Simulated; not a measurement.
# BF4Ag, a composed functional: a self-consistent calculation at fixed positions

Program: an electronic-structure code (development build), plane waves with its own PAW datasets. The system is an isolated atom, molecule or cluster in a periodic box.

## Input

Lengths are in Å, energies in eV and positions fractional. Keys for the starting density, mixing and convergence are left out.

```yaml
crystal:
  lattice:
    - [15.745753, 0.0, 0.0]
    - [0.0, 15.745753, 0.0]
    - [0.0, 0.0, 15.745753]
  atoms:
    - { symbol: B, position: [0.5, 0.5, 0.5] }
    - { symbol: F, position: [0.565529718, 0.526277995, 0.450914636] }
    - { symbol: F, position: [0.434470282, 0.473722005, 0.450914636] }
    - { symbol: F, position: [0.526277995, 0.434470282, 0.549085364] }
    - { symbol: F, position: [0.473722005, 0.565529718, 0.549085364] }
    - { symbol: Ag, position: [0.5, 0.293411987, 0.547591031] }
kpoints:
  mp_grid: { grid: [1, 1, 1], shift: [0.0, 0.0, 0.0] }
magnetization:
  spin_polarized: false
scf:
  occupations: { method: methfessel_paxton, width: 0.1669 }
  lower_state_search: "off"
hamiltonian:
  pseudopotentials: { kind: paw }
  xc:
    exchange: { pbe: { weight: 1.0, kappa: 0.89, mu: 0.15 } }
    correlation: pbe
basis:
  ecutwfc: 420
```

## Result

- Free energy: -10896.7715 eV per cell, -1816.1286 eV per atom (its zero depends on the PAW datasets)
- Energy extrapolated to zero smearing: -10896.7720 eV per cell
- Valence electrons: 50
- k-points at the start of the run: 1
- Spin: not polarised

Electrons near each atom are the smooth valence density's integral over a sphere (radii in Å: B 1.15, F 0.96, Ag 1.40). The spheres may overlap, only waves up to 11 Å⁻¹ are summed, and the values aren't ionic charges.

| Atom | Electrons |
|---|---|
| B 1 | 7.09 |
| F 2 | 6.86 |
| F 3 | 6.86 |
| F 4 | 6.85 |
| F 5 | 6.86 |
| Ag 6 | 17.64 |

Long-wave Fourier components of the smooth valence density, as its integral over the cell times exp(-iG·r), in electrons:

| h k l | d, Å | Re | Im |
|---|---|---|---|
| 0 0 1 | 15.746 | -47.2 | 5.28 |
| 0 1 0 | 15.746 | -34.8 | -17.3 |
| 1 0 0 | 15.746 | -47.9 | -0.01 |
| 0 1 1 | 11.134 | 37.9 | 15.2 |
| 0 1 -1 | 11.134 | 27.8 | 17.4 |
| 1 0 1 | 11.134 | 45.2 | -5.50 |
| 1 0 -1 | 11.134 | 45.2 | 5.52 |
| 1 1 0 | 11.134 | 33.0 | 17.1 |
| 1 -1 0 | 11.134 | 33.0 | -17.1 |
| 1 1 1 | 9.091 | -36.1 | -14.2 |
| 1 1 -1 | 9.091 | -26.2 | -18.0 |
| 1 -1 1 | 9.091 | -26.2 | 16.9 |
| 1 -1 -1 | 9.091 | -36.1 | 15.3 |
| 0 0 2 | 7.873 | 39.2 | -9.67 |

This state isn't known to be the ground state.
